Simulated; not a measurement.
# Br7, PBE: a self-consistent calculation at fixed positions

Program: an electronic-structure code (development build), plane waves with its own PAW datasets. The cell is a crystal's, with a point defect. It was generated, and needn't be a real material.

## Input

Lengths are in Å, energies in eV and positions fractional. Keys for the starting density, mixing and convergence are left out.

```yaml
crystal:
  lattice:
    - [3.331503, 7.235101, 0.126452]
    - [3.312756, -2.403031, 0.102041]
    - [-0.280518, -0.021962, -8.295681]
  atoms:
    - { symbol: Br, position: [0.059874, 0.940198, 0.91604] }
    - { symbol: Br, position: [0.551322, 0.439918, 0.904306] }
    - { symbol: Br, position: [0.189172, 0.804499, 0.39783] }
    - { symbol: Br, position: [0.449098, 0.576234, 0.099747] }
    - { symbol: Br, position: [0.934248, 0.094672, 0.089166] }
    - { symbol: Br, position: [0.299522, 0.699282, 0.599285] }
    - { symbol: Br, position: [0.822153, 0.185434, 0.598853] }
kpoints:
  mp_grid: { grid: [3, 5, 2], shift: [0.0, 0.5, 0.0] }
magnetization:
  spin_polarized: false
scf:
  occupations: { method: gaussian, width: 0.0161 }
  lower_state_search: "off"
hamiltonian:
  pseudopotentials: { kind: paw }
  xc: pbe
total_charge: -1
basis:
  ecutwfc: 420
```

## Result

- Free energy: -19474.1653 eV per cell, -2782.0236 eV per atom (its zero depends on the PAW datasets)
- Energy extrapolated to zero smearing: -19474.1653 eV per cell
- Valence electrons: 50
- k-points at the start of the run: 16
- Spin: not polarised

Electrons near each atom are the smooth valence density's integral over a sphere (radii in Å: Br 1.40). The spheres may overlap, only waves up to 11 Å⁻¹ are summed, and the values aren't ionic charges.

| Atom | Electrons |
|---|---|
| Br 1 | 6.59 |
| Br 2 | 6.55 |
| Br 3 | 6.50 |
| Br 4 | 6.58 |
| Br 5 | 6.59 |
| Br 6 | 6.50 |
| Br 7 | 6.06 |

Long-wave Fourier components of the smooth valence density, as its integral over the cell times exp(-iG·r), in electrons:

| h k l | d, Å | Re | Im |
|---|---|---|---|
| 0 0 1 | 8.282 | 5.37 | 3.42 |
| 1 0 0 | 7.807 | 2.91 | -5.38 |
| 1 0 -1 | 5.807 | 0.70 | 4.75 |
| 1 0 1 | 5.562 | -4.98 | 3.34 |
| 0 0 2 | 4.141 | 11.1 | -4.52 |
| 0 1 0 | 4.009 | 1.60 | 3.36 |
| 2 0 0 | 3.904 | 3.33 | 3.14 |
| 1 -1 0 | 3.890 | 1.99 | 3.90 |
| 1 0 -2 | 3.725 | -2.27 | -1.81 |
| 0 1 -1 | 3.694 | -3.45 | -2.71 |
| 1 0 2 | 3.595 | 4.89 | -0.04 |
| 2 0 -1 | 3.591 | 15.0 | -0.52 |
| 1 -1 1 | 3.569 | 16.2 | -2.71 |
| 0 1 1 | 3.529 | 0.88 | -3.35 |

This state isn't known to be the ground state.
